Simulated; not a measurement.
# Co2Cl4, LDA +U: a self-consistent calculation at fixed positions

Program: an electronic-structure code (development build), plane waves with its own PAW datasets. The cell is a known structure type with other elements put in, at an estimated volume. It was generated, and needn't be a real material.

## Input

Lengths are in Å, energies in eV and positions fractional. Keys for the starting density, mixing and convergence are left out.

```yaml
crystal:
  lattice:
    - [5.86733766, 0.0, 0.0]
    - [0.0, 5.86733766, 0.0]
    - [0.0, 0.0, 3.85690425]
  atoms:
    - { symbol: Co, position: [0.0, 0.0, 0.0], spin: 3.0 }
    - { symbol: Co, position: [0.5, 0.5, 0.5], spin: -3.0 }
    - { symbol: Cl, position: [0.304, 0.304, 0.0] }
    - { symbol: Cl, position: [0.696, 0.696, 0.0] }
    - { symbol: Cl, position: [0.804, 0.196, 0.5] }
    - { symbol: Cl, position: [0.196, 0.804, 0.5] }
kpoints:
  mp_grid: { grid: [3, 3, 5], shift: [0.0, 0.0, 0.5] }
magnetization:
  spin_polarized: true
scf:
  occupations: { method: gaussian, width: 0.0546 }
hamiltonian:
  pseudopotentials: { kind: paw }
  xc: lda
  hubbard:
    projectors: all-electron-ortho-atomic
    sites: [{ species: Co, l: d, u_eff: 5.98 }]
basis:
  ecutwfc: 420
```

## Result

- Free energy: -14300.9021 eV per cell, -2383.4837 eV per atom (its zero depends on the PAW datasets)
- Energy extrapolated to zero smearing: -14300.9021 eV per cell
- Valence electrons: 62
- k-points at the start of the run: 12
- Spin: collinear
- Total spin moment of the cell: about 0.0 μB

Electrons near each atom are the smooth valence density's integral over a sphere (radii in Å: Co 1.39, Cl 1.28). The spheres may overlap, only waves up to 11 Å⁻¹ are summed, and the values aren't ionic charges. The spin moments are the program's own, from other spheres that don't overlap.

| Atom | Electrons | Spin moment, μB |
|---|---|---|
| Co 1 | 15.86 | 2.69 |
| Co 2 | 15.86 | -2.69 |
| Cl 3 | 6.20 | -0.02 |
| Cl 4 | 6.20 | -0.02 |
| Cl 5 | 6.20 | 0.02 |
| Cl 6 | 6.20 | 0.02 |

Long-wave Fourier components of the smooth valence density, as its integral over the cell times exp(-iG·r), in electrons:

| h k l | d, Å | Re | Im |
|---|---|---|---|
| 1 1 0 | 4.149 | 30.1 | 0.00 |
| 1 -1 0 | 4.149 | 30.1 | 0.00 |
| 0 1 1 | 3.223 | 20.4 | 0.00 |
| 0 1 -1 | 3.223 | 20.4 | 0.00 |
| 1 0 1 | 3.223 | 20.4 | 0.00 |
| 1 0 -1 | 3.223 | 20.4 | 0.00 |
| 0 2 0 | 2.934 | 14.1 | 0.00 |
| 2 0 0 | 2.934 | 14.1 | 0.00 |
| 1 1 1 | 2.825 | -11.3 | 0.00 |
| 1 1 -1 | 2.825 | -11.3 | 0.00 |
| 1 -1 1 | 2.825 | 11.3 | 0.00 |
| 1 -1 -1 | 2.825 | 11.3 | 0.00 |
| 1 2 0 | 2.624 | 6.65 | 0.00 |
| 1 -2 0 | 2.624 | -6.65 | 0.00 |

This state isn't known to be the ground state.
